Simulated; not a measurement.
# Cr2Na4F8, PBE: a self-consistent calculation at fixed positions

Program: an electronic-structure code (development build), plane waves with its own PAW datasets. The cell is strained, with displaced atoms. It was generated, and needn't be a real material.

## Input

Lengths are in Å, energies in eV and positions fractional. Keys for the starting density, mixing and convergence are left out.

```yaml
crystal:
  lattice:
    - [3.278511, -0.04603, 0.015156]
    - [-0.131285, 9.98162, -0.292753]
    - [-0.250211, -0.16959, 5.976528]
  atoms:
    - { symbol: Cr, position: [0.019232, 0.007667, 0.007267] }
    - { symbol: Cr, position: [0.972148, 0.489558, 0.495292] }
    - { symbol: Na, position: [0.512462, 0.188598, 0.393562] }
    - { symbol: Na, position: [0.469179, 0.698104, 0.105559] }
    - { symbol: Na, position: [0.543715, 0.813697, 0.558191] }
    - { symbol: Na, position: [0.50416, 0.308529, 0.917079] }
    - { symbol: F, position: [0.583546, 0.460853, 0.243686] }
    - { symbol: F, position: [0.416712, 0.957525, 0.256333] }
    - { symbol: F, position: [0.417378, 0.547094, 0.724514] }
    - { symbol: F, position: [0.567813, 0.039069, 0.749406] }
    - { symbol: F, position: [0.962024, 0.203135, 0.1375] }
    - { symbol: F, position: [0.957796, 0.69376, 0.400228] }
    - { symbol: F, position: [0.978095, 0.813862, 0.857796] }
    - { symbol: F, position: [0.010333, 0.288605, 0.634566] }
kpoints:
  mp_grid: { grid: [6, 2, 3], shift: [0.5, 0.5, 0.0] }
magnetization:
  spin_polarized: false
scf:
  occupations: { method: fermi_dirac }
  lower_state_search: "off"
hamiltonian:
  pseudopotentials: { kind: paw }
  xc: pbe
basis:
  ecutwfc: 420
```

## Result

- Free energy: -19175.3409 eV per cell, -1369.6672 eV per atom (its zero depends on the PAW datasets)
- Energy extrapolated to zero smearing: -19175.0257 eV per cell
- Valence electrons: 120
- k-points at the start of the run: 18
- Spin: not polarised

Electrons near each atom are the smooth valence density's integral over a sphere (radii in Å: Cr 1.40, Na 1.40, F 0.96). The spheres may overlap, only waves up to 11 Å⁻¹ are summed, and the values aren't ionic charges.

| Atom | Electrons |
|---|---|
| Cr 1 | 13.09 |
| Cr 2 | 13.18 |
| Na 3 | 8.39 |
| Na 4 | 8.22 |
| Na 5 | 8.46 |
| Na 6 | 8.31 |
| F 7 | 6.70 |
| F 8 | 6.68 |
| F 9 | 6.67 |
| F 10 | 6.66 |
| F 11 | 6.72 |
| F 12 | 6.72 |
| F 13 | 6.69 |
| F 14 | 6.69 |

Long-wave Fourier components of the smooth valence density, as its integral over the cell times exp(-iG·r), in electrons:

| h k l | d, Å | Re | Im |
|---|---|---|---|
| 0 1 0 | 9.966 | 1.50 | -1.44 |
| 0 0 1 | 5.970 | -2.98 | -2.74 |
| 0 1 -1 | 5.258 | 20.5 | -2.97 |
| 0 1 1 | 4.995 | 19.8 | -2.65 |
| 0 2 0 | 4.983 | 2.03 | 0.63 |
| 0 2 -1 | 3.940 | 8.69 | -0.60 |
| 0 2 1 | 3.721 | -8.11 | 0.37 |
| 0 3 0 | 3.322 | -1.39 | 0.11 |
| 1 0 0 | 3.275 | -5.32 | 4.64 |
| 1 -1 0 | 3.139 | -2.10 | -0.30 |
| 1 1 0 | 3.085 | 1.66 | -3.32 |
| 0 0 2 | 2.985 | 7.35 | -1.06 |
| 0 3 -1 | 2.977 | 28.3 | -1.17 |
| 1 0 -1 | 2.919 | -0.68 | -7.39 |

This state isn't known to be the ground state.
